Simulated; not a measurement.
# Sr2EuOsO6, PBE: a self-consistent calculation at fixed positions

Program: an electronic-structure code (development build), plane waves with its own PAW datasets. The cell is a known structure type with other elements put in, then strained and with its atoms displaced. It was generated, and needn't be a real material.

## Input

Lengths are in Å, energies in eV and positions fractional. Keys for the starting density, mixing and convergence are left out.

```yaml
crystal:
  lattice:
    - [-0.033849, 4.126033, 4.311442]
    - [4.032558, 0.022137, 4.255456]
    - [4.044831, 4.082321, 0.009864]
  atoms:
    - { symbol: Sr, position: [0.247094, 0.254854, 0.246818] }
    - { symbol: Sr, position: [0.754172, 0.747504, 0.747737] }
    - { symbol: Eu, position: [0.50156, 0.505492, 0.492376] }
    - { symbol: Os, position: [0.002068, 0.997928, 0.99877] }
    - { symbol: O, position: [0.767373, 0.229223, 0.227667] }
    - { symbol: O, position: [0.234497, 0.76046, 0.236743] }
    - { symbol: O, position: [0.234288, 0.761109, 0.772762] }
    - { symbol: O, position: [0.769691, 0.229763, 0.76556] }
    - { symbol: O, position: [0.235111, 0.231335, 0.767567] }
    - { symbol: O, position: [0.765362, 0.768655, 0.231611] }
kpoints:
  mp_grid: { grid: [4, 4, 4], shift: [0.0, 0.5, 0.5] }
magnetization:
  spin_polarized: false
scf:
  occupations: { method: fermi_dirac }
  lower_state_search: "off"
hamiltonian:
  pseudopotentials: { kind: paw }
  xc: pbe
basis:
  ecutwfc: 420
```

## Result

- Free energy: -30646.1136 eV per cell, -3064.6114 eV per atom (its zero depends on the PAW datasets)
- Energy extrapolated to zero smearing: -30645.7474 eV per cell
- Valence electrons: 89
- k-points at the start of the run: 32
- Spin: not polarised

Electrons near each atom are the smooth valence density's integral over a sphere (radii in Å: Sr 1.40, Eu 1.40, Os 1.40, O 0.95). The spheres may overlap, only waves up to 11 Å⁻¹ are summed, and the values aren't ionic charges.

| Atom | Electrons |
|---|---|
| Sr 1 | 7.96 |
| Sr 2 | 7.96 |
| Eu 3 | 15.17 |
| Os 4 | 15.94 |
| O 5 | 5.76 |
| O 6 | 5.74 |
| O 7 | 5.76 |
| O 8 | 5.73 |
| O 9 | 5.67 |
| O 10 | 5.68 |

Long-wave Fourier components of the smooth valence density, as its integral over the cell times exp(-iG·r), in electrons:

| h k l | d, Å | Re | Im |
|---|---|---|---|
| 1 0 0 | 4.830 | 2.87 | -0.06 |
| 1 1 1 | 4.777 | 2.87 | 0.09 |
| 0 0 1 | 4.763 | 2.99 | -0.53 |
| 0 1 0 | 4.746 | 2.27 | 0.67 |
| 1 1 0 | 4.278 | 21.9 | 0.07 |
| 1 0 1 | 4.093 | 21.6 | 0.39 |
| 0 1 1 | 4.055 | 21.7 | 0.26 |
| 2 1 1 | 2.981 | 18.9 | 0.10 |
| 1 0 -1 | 2.959 | 18.8 | -0.92 |
| 0 1 -1 | 2.934 | 18.5 | -0.99 |
| 1 2 1 | 2.927 | 18.6 | -0.25 |
| 1 -1 0 | 2.888 | 18.2 | 0.71 |
| 1 1 2 | 2.873 | 18.2 | 0.63 |
| 2 1 0 | 2.577 | -1.45 | 0.38 |

This state isn't known to be the ground state.
